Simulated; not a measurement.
# S4CdAl2, r2SCAN: a self-consistent calculation at fixed positions

Program: an electronic-structure code (development build), plane waves with its own PAW datasets. The cell matches entry 1537364 of the Crystallography Open Database, at 0.996 times its volume per atom.

## Input

Lengths are in Å, energies in eV and positions fractional. Keys for the starting density, mixing and convergence are left out.

```yaml
crystal:
  lattice:
    - [-2.77852964, 2.77852964, 5.15356324]
    - [2.77852964, -2.77852964, 5.15356324]
    - [2.77852964, 2.77852964, -5.15356324]
  atoms:
    - { symbol: S, position: [0.37, 0.38, 0.49] }
    - { symbol: S, position: [0.62, 0.11, 0.99] }
    - { symbol: S, position: [0.89, 0.88, 0.51] }
    - { symbol: S, position: [0.12, 0.63, 0.01] }
    - { symbol: Cd, position: [0.5, 0.5, 0.0] }
    - { symbol: Al, position: [0.75, 0.25, 0.5] }
    - { symbol: Al, position: [0.0, 0.0, 0.0] }
kpoints:
  mp_grid: { grid: [4, 4, 5], shift: [0.5, 0.5, 0.5] }
magnetization:
  spin_polarized: false
scf:
  occupations: { method: fermi_dirac, width: 0.0748 }
hamiltonian:
  pseudopotentials: { kind: paw }
  xc: r2scan
basis:
  ecutwfc: 500
```

## Result

- Free energy: -12979.7540 eV per cell, -1854.2506 eV per atom (its zero depends on the PAW datasets)
- Energy extrapolated to zero smearing: -12979.7540 eV per cell
- Valence electrons: 50
- k-points at the start of the run: 40
- Spin: not polarised

Electrons near each atom are the smooth valence density's integral over a sphere (radii in Å: S 1.32, Cd 1.40, Al 1.40). The spheres may overlap, only waves up to 11 Å⁻¹ are summed, and the values aren't ionic charges.

| Atom | Electrons |
|---|---|
| S 1 | 5.44 |
| S 2 | 5.44 |
| S 3 | 5.44 |
| S 4 | 5.44 |
| Cd 5 | 18.97 |
| Al 6 | 2.15 |
| Al 7 | 2.16 |

Long-wave Fourier components of the smooth valence density, as its integral over the cell times exp(-iG·r), in electrons:

| h k l | d, Å | Re | Im |
|---|---|---|---|
| 1 1 -1 | 5.154 | 15.9 | 0.00 |
| 0 1 0 | 4.891 | -15.0 | -0.99 |
| 0 1 -1 | 4.891 | -15.0 | 0.99 |
| 1 0 0 | 4.891 | -15.0 | 0.99 |
| 1 0 -1 | 4.891 | -15.0 | -0.99 |
| 0 0 1 | 3.929 | 15.4 | 0.00 |
| 1 -1 0 | 3.929 | 15.4 | 0.00 |
| 0 2 -1 | 3.125 | 14.8 | -11.4 |
| 1 1 -2 | 3.125 | 14.8 | 11.4 |
| 2 0 -1 | 3.125 | 14.8 | -11.4 |
| 1 1 0 | 3.125 | 14.8 | 11.4 |
| 2 1 -2 | 2.922 | -13.1 | 0.41 |
| 1 2 -2 | 2.922 | -13.1 | -0.41 |
| 1 2 -1 | 2.922 | -13.1 | 0.41 |

This state isn't known to be the ground state.
